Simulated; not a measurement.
# Mg4Sn4Au4, a composed functional: a self-consistent calculation at fixed positions

Program: an electronic-structure code (development build), plane waves with its own PAW datasets. The cell is a known structure type with other elements put in, then strained and with its atoms displaced. It was generated, and needn't be a real material.

## Input

Lengths are in Å, energies in eV and positions fractional. Keys for the starting density, mixing and convergence are left out.

```yaml
crystal:
  lattice:
    - [7.767447, 0.156545, -0.040793]
    - [0.094157, 4.44381, 0.025319]
    - [-0.043636, 0.045029, 8.015184]
  atoms:
    - { symbol: Mg, position: [0.63503, 0.246734, 0.070939] }
    - { symbol: Mg, position: [0.833624, 0.759546, 0.553176] }
    - { symbol: Mg, position: [0.131016, 0.276628, 0.454033] }
    - { symbol: Mg, position: [0.34245, 0.742896, 0.92681] }
    - { symbol: Sn, position: [0.27323, 0.225698, 0.106568] }
    - { symbol: Sn, position: [0.234445, 0.793166, 0.585856] }
    - { symbol: Sn, position: [0.802761, 0.248656, 0.369793] }
    - { symbol: Sn, position: [0.734569, 0.71994, 0.910957] }
    - { symbol: Au, position: [0.501057, 0.256313, 0.695646] }
    - { symbol: Au, position: [0.963258, 0.790719, 0.1928] }
    - { symbol: Au, position: [0.012998, 0.228535, 0.817786] }
    - { symbol: Au, position: [0.492153, 0.772288, 0.292438] }
kpoints:
  mp_grid: { grid: [3, 4, 3], shift: [0.5, 0.0, 0.5] }
magnetization:
  spin_polarized: false
scf:
  occupations: { method: fermi_dirac }
  lower_state_search: "off"
hamiltonian:
  pseudopotentials: { kind: paw }
  xc: { exchange: r2scan, correlation: pbe }
basis:
  ecutwfc: 500
```

## Result

- Free energy: -84502.2249 eV per cell, -7041.8521 eV per atom (its zero depends on the PAW datasets)
- Energy extrapolated to zero smearing: -84502.1450 eV per cell
- Valence electrons: 172
- k-points at the start of the run: 19
- Spin: not polarised

Electrons near each atom are the smooth valence density's integral over a sphere (radii in Å: Mg 1.40, Sn 1.40, Au 1.40). The spheres may overlap, only waves up to 11 Å⁻¹ are summed, and the values aren't ionic charges.

| Atom | Electrons |
|---|---|
| Mg 1 | 9.06 |
| Mg 2 | 8.91 |
| Mg 3 | 9.13 |
| Mg 4 | 8.94 |
| Sn 5 | 12.26 |
| Sn 6 | 12.31 |
| Sn 7 | 12.40 |
| Sn 8 | 12.26 |
| Au 9 | 17.67 |
| Au 10 | 17.76 |
| Au 11 | 17.69 |
| Au 12 | 17.71 |

Long-wave Fourier components of the smooth valence density, as its integral over the cell times exp(-iG·r), in electrons:

| h k l | d, Å | Re | Im |
|---|---|---|---|
| 0 0 1 | 8.014 | 3.09 | -4.22 |
| 1 0 0 | 7.762 | 1.51 | 1.70 |
| 1 0 -1 | 5.607 | -9.34 | 3.88 |
| 1 0 1 | 5.545 | 3.29 | 1.23 |
| 0 1 0 | 4.441 | 8.85 | -0.99 |
| 0 0 2 | 4.007 | -10.5 | -0.40 |
| 1 1 0 | 3.925 | -0.31 | -6.35 |
| 0 1 1 | 3.904 | 17.2 | -5.16 |
| 2 0 0 | 3.881 | 9.69 | 8.67 |
| 0 1 -1 | 3.865 | -17.9 | 3.58 |
| 1 -1 0 | 3.788 | 7.49 | -0.74 |
| 1 0 -2 | 3.577 | 19.0 | -10.9 |
| 1 0 2 | 3.545 | -9.90 | 3.01 |
| 1 1 1 | 3.532 | -4.65 | 2.09 |

This state isn't known to be the ground state.
